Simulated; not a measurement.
# Sr2Zn4, r2SCAN: a self-consistent calculation at fixed positions

Program: an electronic-structure code (development build), plane waves with its own PAW datasets. The cell is strained, with displaced atoms. It was generated, and needn't be a real material.

## Input

Lengths are in Å, energies in eV and positions fractional. Keys for the starting density, mixing and convergence are left out.

```yaml
crystal:
  lattice:
    - [-2.436632, 3.935507, 3.985619]
    - [4.837326, -0.006429, -0.015554]
    - [2.426146, 3.926416, -3.982966]
  atoms:
    - { symbol: Sr, position: [0.290523, 0.000143, 0.222281] }
    - { symbol: Sr, position: [0.705038, 0.913907, 0.800646] }
    - { symbol: Zn, position: [0.247828, 0.322148, 0.586023] }
    - { symbol: Zn, position: [0.892037, 0.294721, 0.241444] }
    - { symbol: Zn, position: [0.725838, 0.709195, 0.382374] }
    - { symbol: Zn, position: [0.091811, 0.685364, 0.769778] }
kpoints:
  mp_grid: { grid: [3, 5, 3], shift: [0.0, 0.5, 0.0] }
magnetization:
  spin_polarized: false
scf:
  occupations: { method: fermi_dirac, width: 0.0599 }
  lower_state_search: "off"
hamiltonian:
  pseudopotentials: { kind: paw }
  xc: r2scan
basis:
  ecutwfc: 500
```

## Result

- Free energy: -20414.0741 eV per cell, -3402.3457 eV per atom (its zero depends on the PAW datasets)
- Energy extrapolated to zero smearing: -20414.0518 eV per cell
- Valence electrons: 68
- k-points at the start of the run: 23
- Spin: not polarised

Electrons near each atom are the smooth valence density's integral over a sphere (radii in Å: Sr 1.40, Zn 1.40). The spheres may overlap, only waves up to 11 Å⁻¹ are summed, and the values aren't ionic charges.

| Atom | Electrons |
|---|---|
| Sr 1 | 8.03 |
| Sr 2 | 8.02 |
| Zn 3 | 11.16 |
| Zn 4 | 11.21 |
| Zn 5 | 11.20 |
| Zn 6 | 11.14 |

Long-wave Fourier components of the smooth valence density, as its integral over the cell times exp(-iG·r), in electrons:

| h k l | d, Å | Re | Im |
|---|---|---|---|
| 1 0 0 | 5.593 | 11.9 | 0.70 |
| 0 0 1 | 5.589 | -11.5 | -2.06 |
| 1 -1 -1 | 4.145 | -12.4 | -3.52 |
| 1 -1 0 | 4.125 | 2.31 | 3.59 |
| 0 1 0 | 4.121 | -1.81 | 3.48 |
| 0 1 1 | 4.115 | -2.79 | -0.56 |
| 1 0 -1 | 3.977 | -9.77 | 0.24 |
| 1 0 1 | 3.931 | 13.0 | 3.18 |
| 2 -1 -1 | 2.871 | -17.4 | -1.40 |
| 1 -1 -2 | 2.867 | 15.8 | 0.24 |
| 2 -1 0 | 2.856 | -21.1 | 2.25 |
| 0 1 -1 | 2.854 | 14.3 | 3.80 |
| 1 1 0 | 2.852 | -14.6 | -0.46 |
| 0 1 2 | 2.848 | -21.9 | -2.68 |

This state isn't known to be the ground state.
